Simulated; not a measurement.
# Ti2P2, PBE +U: a self-consistent calculation at fixed positions

Program: an electronic-structure code (development build), plane waves with its own PAW datasets. The cell is a known structure type with other elements put in, at an estimated volume. It was generated, and needn't be a real material.

## Input

Lengths are in Å, energies in eV and positions fractional. Keys for the starting density, mixing and convergence are left out.

```yaml
crystal:
  lattice:
    - [2.68967454, 2.68967454, 0.0]
    - [-2.68967454, 2.68967454, 0.0]
    - [0.0, 0.0, 5.37934909]
  symmetry: { detect: false, time_reversal: true }
  atoms:
    - { symbol: Ti, position: [0.0, 0.0, 0.0], spin: 1.0 }
    - { symbol: Ti, position: [0.5, 0.5, 0.5], spin: -1.0 }
    - { symbol: P, position: [0.5, 0.0, 0.25] }
    - { symbol: P, position: [0.0, 0.5, 0.75] }
kpoints:
  mp_grid: { grid: [5, 5, 4], shift: [0.5, 0.5, 0.0] }
magnetization:
  spin_polarized: true
scf:
  occupations: { method: gaussian, width: 0.0213 }
  lower_state_search: "off"
hamiltonian:
  pseudopotentials: { kind: paw }
  xc: pbe
  hubbard:
    projectors: all-electron-ortho-atomic
    sites: [{ l: d, u_eff: 4.13, site: 0 }, { l: d, u_eff: 4.13, site: 1 }]
basis:
  ecutwfc: 420
```

## Result

- Free energy: -6505.0507 eV per cell, -1626.2627 eV per atom (its zero depends on the PAW datasets)
- Energy extrapolated to zero smearing: -6505.0506 eV per cell
- Valence electrons: 34
- k-points at the start of the run: 51
- Spin: collinear
- Total spin moment of the cell: about -2.0 μB

Electrons near each atom are the smooth valence density's integral over a sphere (radii in Å: Ti 1.40, P 1.39). The spheres may overlap, only waves up to 11 Å⁻¹ are summed, and the values aren't ionic charges. The spin moments are the program's own, from other spheres that don't overlap.

| Atom | Electrons | Spin moment, μB |
|---|---|---|
| Ti 1 | 11.11 | -0.76 |
| Ti 2 | 11.14 | -0.92 |
| P 3 | 5.04 | 0.12 |
| P 4 | 5.04 | 0.12 |

Long-wave Fourier components of the smooth valence density, as its integral over the cell times exp(-iG·r), in electrons:

| h k l | d, Å | Re | Im |
|---|---|---|---|
| 0 0 1 | 5.379 | -0.04 | 0.00 |
| 0 1 1 | 3.106 | 14.9 | -4.10 |
| 0 1 -1 | 3.106 | 14.9 | 4.10 |
| 1 0 1 | 3.106 | 14.8 | 4.10 |
| 1 0 -1 | 3.106 | 14.8 | -4.10 |
| 0 0 2 | 2.690 | 10.5 | 0.00 |
| 1 1 0 | 2.690 | 10.4 | 0.00 |
| 1 -1 0 | 2.690 | 10.4 | 0.00 |
| 1 1 1 | 2.406 | -0.03 | 0.00 |
| 1 1 -1 | 2.406 | -0.03 | 0.00 |
| 0 1 2 | 2.196 | -0.06 | 0.01 |
| 0 1 -2 | 2.196 | -0.06 | -0.01 |
| 1 0 2 | 2.196 | -0.07 | -0.01 |
| 1 0 -2 | 2.196 | -0.07 | 0.01 |

This state isn't known to be the ground state.
